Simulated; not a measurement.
# MoLuSr2O6, PBE +U: a self-consistent calculation at fixed positions

Program: an electronic-structure code (development build), plane waves with its own PAW datasets. The cell is a known structure type with other elements put in, at an estimated volume. It was generated, and needn't be a real material.

## Input

Lengths are in Å, energies in eV and positions fractional. Keys for the starting density, mixing and convergence are left out.

```yaml
crystal:
  lattice:
    - [0.0, 4.14447446, 4.14447446]
    - [4.14447446, 0.0, 4.14447446]
    - [4.14447446, 4.14447446, 0.0]
  atoms:
    - { symbol: Mo, position: [0.0, 0.0, 0.0], spin: 1.0 }
    - { symbol: Lu, position: [0.5, 0.5, 0.5] }
    - { symbol: Sr, position: [0.25, 0.25, 0.25] }
    - { symbol: Sr, position: [0.75, 0.75, 0.75] }
    - { symbol: O, position: [0.765413627, 0.234586373, 0.234586373] }
    - { symbol: O, position: [0.234586373, 0.765413627, 0.765413627] }
    - { symbol: O, position: [0.234586373, 0.765413627, 0.234586373] }
    - { symbol: O, position: [0.765413627, 0.234586373, 0.765413627] }
    - { symbol: O, position: [0.234586373, 0.234586373, 0.765413627] }
    - { symbol: O, position: [0.765413627, 0.765413627, 0.234586373] }
kpoints:
  mp_grid: { grid: [4, 4, 4], shift: [0.0, 0.0, 0.0] }
magnetization:
  spin_polarized: true
scf:
  occupations: { method: fermi_dirac, width: 0.0828 }
hamiltonian:
  pseudopotentials: { kind: paw }
  xc: pbe
  hubbard:
    projectors: all-electron-ortho-atomic
    sites: [{ species: Mo, l: d, u_eff: 2.69 }]
basis:
  ecutwfc: 420
```

## Result

- Free energy: -30191.1662 eV per cell, -3019.1166 eV per atom (its zero depends on the PAW datasets)
- Energy extrapolated to zero smearing: -30191.1569 eV per cell
- Valence electrons: 95
- k-points at the start of the run: 36 (the crystal's symmetry wasn't imposed)
- Spin: collinear
- Total spin moment of the cell: about 1.0 μB

Electrons near each atom are the smooth valence density's integral over a sphere (radii in Å: Mo 1.40, Lu 1.40, Sr 1.40, O 0.95). The spheres may overlap, only waves up to 11 Å⁻¹ are summed, and the values aren't ionic charges. The spin moments are the program's own, from other spheres that don't overlap.

| Atom | Electrons | Spin moment, μB |
|---|---|---|
| Mo 1 | 13.59 | 0.53 |
| Lu 2 | 23.24 | 0.01 |
| Sr 3 | 7.95 | 0.01 |
| Sr 4 | 7.95 | 0.01 |
| O 5 | 5.73 | 0.00 |
| O 6 | 5.73 | 0.00 |
| O 7 | 5.73 | 0.00 |
| O 8 | 5.73 | 0.00 |
| O 9 | 5.73 | 0.00 |
| O 10 | 5.73 | 0.00 |

Eigenvalues of the Hubbard occupation matrices (spin up; spin down):

- Mo 1 4d: 0.39 0.39 0.41 0.41 0.89; 0.26 0.30 0.30 0.38 0.38

Long-wave Fourier components of the smooth valence density, as its integral over the cell times exp(-iG·r), in electrons:

| h k l | d, Å | Re | Im |
|---|---|---|---|
| 0 0 1 | 4.786 | -7.29 | 0.00 |
| 0 1 0 | 4.786 | -7.30 | 0.00 |
| 1 0 0 | 4.786 | -7.29 | 0.00 |
| 1 1 1 | 4.786 | -7.29 | 0.00 |
| 0 1 1 | 4.144 | 27.9 | 0.00 |
| 1 0 1 | 4.144 | 27.9 | 0.00 |
| 1 1 0 | 4.144 | 27.9 | 0.00 |
| 0 1 -1 | 2.931 | 24.6 | 0.00 |
| 1 0 -1 | 2.931 | 24.7 | 0.00 |
| 1 1 2 | 2.931 | 24.7 | 0.00 |
| 1 2 1 | 2.931 | 24.6 | 0.00 |
| 1 -1 0 | 2.931 | 24.6 | 0.00 |
| 2 1 1 | 2.931 | 24.7 | 0.00 |
| 0 1 2 | 2.499 | -9.90 | 0.00 |

This state isn't known to be the ground state.
